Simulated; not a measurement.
# GaSb, PBE0: a self-consistent calculation at fixed positions

Program: an electronic-structure code (development build), plane waves with its own PAW datasets. The cell is a known structure type with other elements put in, at an estimated volume. It was generated, and needn't be a real material.

## Input

Lengths are in Å, energies in eV and positions fractional. Keys for the starting density, mixing and convergence are left out.

```yaml
crystal:
  lattice:
    - [0.0, 3.072581, 3.072581]
    - [3.072581, 0.0, 3.072581]
    - [3.072581, 3.072581, 0.0]
  atoms:
    - { symbol: Ga, position: [0.0, 0.0, 0.0] }
    - { symbol: Sb, position: [0.25, 0.25, 0.25] }
kpoints:
  mp_grid: { grid: [3, 3, 3], shift: [0, 0, 0] }
magnetization:
  spin_polarized: false
scf:
  occupations: { method: fermi_dirac, width: 0.0951 }
hamiltonian:
  pseudopotentials: { kind: paw }
  xc: pbe0
basis:
  ecutwfc: 420
```

## Result

The hybrid ran on the mesh above. Its free energy and density were then corrected to a 5×5×5 mesh, by adding the change that a PBE run showed between the two meshes.

- Free energy: -10271.8842 eV per cell, -5135.9421 eV per atom (its zero depends on the PAW datasets)
- Valence electrons: 28
- k-points at the start of the run: 4
- Spin: not polarised

Electrons near each atom are the smooth valence density's integral over a sphere (radii in Å: Ga 1.40, Sb 1.40). The spheres may overlap, only waves up to 11 Å⁻¹ are summed, and the values aren't ionic charges.

| Atom | Electrons |
|---|---|
| Ga 1 | 12.01 |
| Sb 2 | 13.26 |

Long-wave Fourier components of the smooth valence density, as its integral over the cell times exp(-iG·r), in electrons:

| h k l | d, Å | Re | Im |
|---|---|---|---|
| 0 0 1 | 3.548 | 9.86 | -10.1 |
| 0 1 0 | 3.548 | 9.86 | -10.1 |
| 1 0 0 | 3.548 | 9.86 | -10.1 |
| 1 1 1 | 3.548 | 9.86 | 10.1 |
| 0 1 1 | 3.073 | 0.11 | 0.00 |
| 1 0 1 | 3.073 | 0.11 | 0.00 |
| 1 1 0 | 3.073 | 0.11 | 0.00 |
| 0 1 -1 | 2.173 | 13.8 | 0.00 |
| 1 0 -1 | 2.173 | 13.8 | 0.00 |
| 1 1 2 | 2.173 | 13.8 | 0.00 |
| 1 -1 0 | 2.173 | 13.8 | 0.00 |
| 1 2 1 | 2.173 | 13.8 | 0.00 |
| 2 1 1 | 2.173 | 13.8 | 0.00 |
| 0 1 2 | 1.853 | 6.47 | 5.24 |

This state isn't known to be the ground state.
